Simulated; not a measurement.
# Sr2Mo2O8, r2SCAN: a self-consistent calculation at fixed positions

Program: an electronic-structure code (development build), plane waves with its own PAW datasets. The cell matches entry 2300460 of the Crystallography Open Database, at 0.983 times its volume per atom.

## Input

Lengths are in Å, energies in eV and positions fractional. Keys for the starting density, mixing and convergence are left out.

```yaml
crystal:
  lattice:
    - [-2.68595794, 2.68595794, 5.98632184]
    - [2.68595794, -2.68595794, 5.98632184]
    - [2.68595794, 2.68595794, -5.98632184]
  atoms:
    - { symbol: Sr, position: [0.875, 0.625, 0.25] }
    - { symbol: Sr, position: [0.125, 0.375, 0.75] }
    - { symbol: Mo, position: [0.375, 0.125, 0.25] }
    - { symbol: Mo, position: [0.625, 0.875, 0.75] }
    - { symbol: O, position: [0.15989, 0.2781, 0.34539] }
    - { symbol: O, position: [0.7781, 0.93271, 0.11821] }
    - { symbol: O, position: [0.43271, 0.8145, 0.15461] }
    - { symbol: O, position: [0.3145, 0.65989, 0.38179] }
    - { symbol: O, position: [0.84011, 0.7219, 0.65461] }
    - { symbol: O, position: [0.2219, 0.06729, 0.88179] }
    - { symbol: O, position: [0.56729, 0.1855, 0.84539] }
    - { symbol: O, position: [0.6855, 0.34011, 0.61821] }
kpoints:
  mp_grid: { grid: [4, 4, 5], shift: [0.0, 0.0, 0.0] }
magnetization:
  spin_polarized: false
scf:
  occupations: { method: cold, width: 0.1328 }
  lower_state_search: "off"
hamiltonian:
  pseudopotentials: { kind: paw }
  xc: r2scan
basis:
  ecutwfc: 500
```

## Result

- Free energy: -21606.0773 eV per cell, -1800.5064 eV per atom (its zero depends on the PAW datasets)
- Energy extrapolated to zero smearing: -21606.0773 eV per cell
- Valence electrons: 96
- k-points at the start of the run: 42
- Spin: not polarised

Electrons near each atom are the smooth valence density's integral over a sphere (radii in Å: Sr 1.40, Mo 1.40, O 0.95). The spheres may overlap, only waves up to 11 Å⁻¹ are summed, and the values aren't ionic charges.

| Atom | Electrons |
|---|---|
| Sr 1 | 8.01 |
| Sr 2 | 8.01 |
| Mo 3 | 14.95 |
| Mo 4 | 14.95 |
| O 5 | 5.84 |
| O 6 | 5.84 |
| O 7 | 5.84 |
| O 8 | 5.84 |
| O 9 | 5.84 |
| O 10 | 5.84 |
| O 11 | 5.84 |
| O 12 | 5.84 |

Long-wave Fourier components of the smooth valence density, as its integral over the cell times exp(-iG·r), in electrons:

| h k l | d, Å | Re | Im |
|---|---|---|---|
| 0 1 0 | 4.901 | 11.5 | 0.00 |
| 0 1 -1 | 4.901 | 11.5 | 0.00 |
| 1 0 0 | 4.901 | -11.5 | 0.00 |
| 1 0 -1 | 4.901 | 11.5 | 0.00 |
| 0 2 -1 | 3.207 | 27.5 | 0.00 |
| 1 1 0 | 3.207 | -27.5 | 0.00 |
| 1 1 -2 | 3.207 | 27.5 | 0.00 |
| 2 0 -1 | 3.207 | -27.5 | 0.00 |
| 1 2 -2 | 3.204 | 12.3 | 0.00 |
| 1 2 -1 | 3.204 | -12.3 | 0.00 |
| 2 1 -1 | 3.204 | -12.3 | 0.00 |
| 2 1 -2 | 3.204 | -12.3 | 0.00 |
| 2 2 -2 | 2.993 | -9.97 | 0.00 |
| 1 -1 1 | 2.686 | -2.79 | 0.00 |

This state isn't known to be the ground state.
